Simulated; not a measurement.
# YBaFe2O5, a composed functional: a self-consistent calculation at fixed positions

Program: an electronic-structure code (development build), plane waves with its own PAW datasets. The cell is disordered. It was generated, and needn't be a real material.

## Input

Lengths are in Å, energies in eV and positions fractional. Keys for the starting density, mixing and convergence are left out.

```yaml
crystal:
  lattice:
    - [4.595642, 0.594412, -0.791983]
    - [-0.240718, 5.318729, -0.351118]
    - [-0.247283, -0.53785, 5.435219]
  atoms:
    - { symbol: "Y", position: [0.24517, 0.210061, 0.254063] }
    - { symbol: Ba, position: [0.863045, 0.941814, 0.59661] }
    - { symbol: Fe, position: [0.659041, 0.351834, 0.989618] }
    - { symbol: Fe, position: [0.171883, 0.682168, 0.045587] }
    - { symbol: O, position: [0.543133, 0.58323, 0.310853] }
    - { symbol: O, position: [0.928791, 0.431053, 0.753376] }
    - { symbol: O, position: [0.230219, 0.537166, 0.648559] }
    - { symbol: O, position: [0.8157, 0.942365, 0.103771] }
    - { symbol: O, position: [0.81804, 0.384407, 0.433305] }
kpoints:
  mp_grid: { grid: [4, 4, 4], shift: [0.0, 0.5, 0.5] }
magnetization:
  spin_polarized: false
scf:
  occupations: { method: fermi_dirac }
  lower_state_search: "off"
hamiltonian:
  pseudopotentials: { kind: paw }
  xc: { exchange: { pbe: 0.63, rpbe: 0.37 }, correlation: pbe }
basis:
  ecutwfc: 420
```

## Result

- Free energy: -21598.9593 eV per cell, -2399.8844 eV per atom (its zero depends on the PAW datasets)
- Energy extrapolated to zero smearing: -21598.7459 eV per cell
- Valence electrons: 83
- k-points at the start of the run: 32
- Spin: not polarised

Electrons near each atom are the smooth valence density's integral over a sphere (radii in Å: Y 1.40, Ba 1.40, Fe 1.40, O 0.95). The spheres may overlap, only waves up to 11 Å⁻¹ are summed, and the values aren't ionic charges.

| Atom | Electrons |
|---|---|
| Y 1 | 8.88 |
| Ba 2 | 7.49 |
| Fe 3 | 15.40 |
| Fe 4 | 15.57 |
| O 5 | 5.54 |
| O 6 | 5.53 |
| O 7 | 5.45 |
| O 8 | 5.52 |
| O 9 | 5.54 |

Long-wave Fourier components of the smooth valence density, as the integral over the cell of the density times exp(-iG·r), in electrons:

| h k l | d, Å | Re | Im |
|---|---|---|---|
| 0 0 1 | 5.272 | 16.2 | -8.24 |
| 0 1 0 | 5.256 | -19.9 | -3.87 |
| 1 0 0 | 4.574 | 7.87 | 4.60 |
| 0 1 -1 | 4.025 | -4.71 | 6.08 |
| 1 0 -1 | 3.889 | 2.45 | -7.80 |
| 1 1 0 | 3.556 | 18.1 | 9.63 |
| 0 1 1 | 3.479 | -4.37 | -1.42 |
| 1 1 -1 | 3.391 | 18.7 | 12.4 |
| 1 -1 0 | 3.354 | -9.57 | -4.09 |
| 1 0 1 | 3.140 | -5.59 | 5.41 |
| 1 -1 -1 | 2.915 | -9.55 | -1.32 |
| 1 -1 1 | 2.752 | -13.6 | -20.3 |
| 1 1 1 | 2.643 | 11.5 | 8.91 |
| 0 0 2 | 2.636 | 11.4 | -8.37 |

This state isn't known to be the ground state. Spin polarisation was switched off, and a magnetic state may lie much lower.
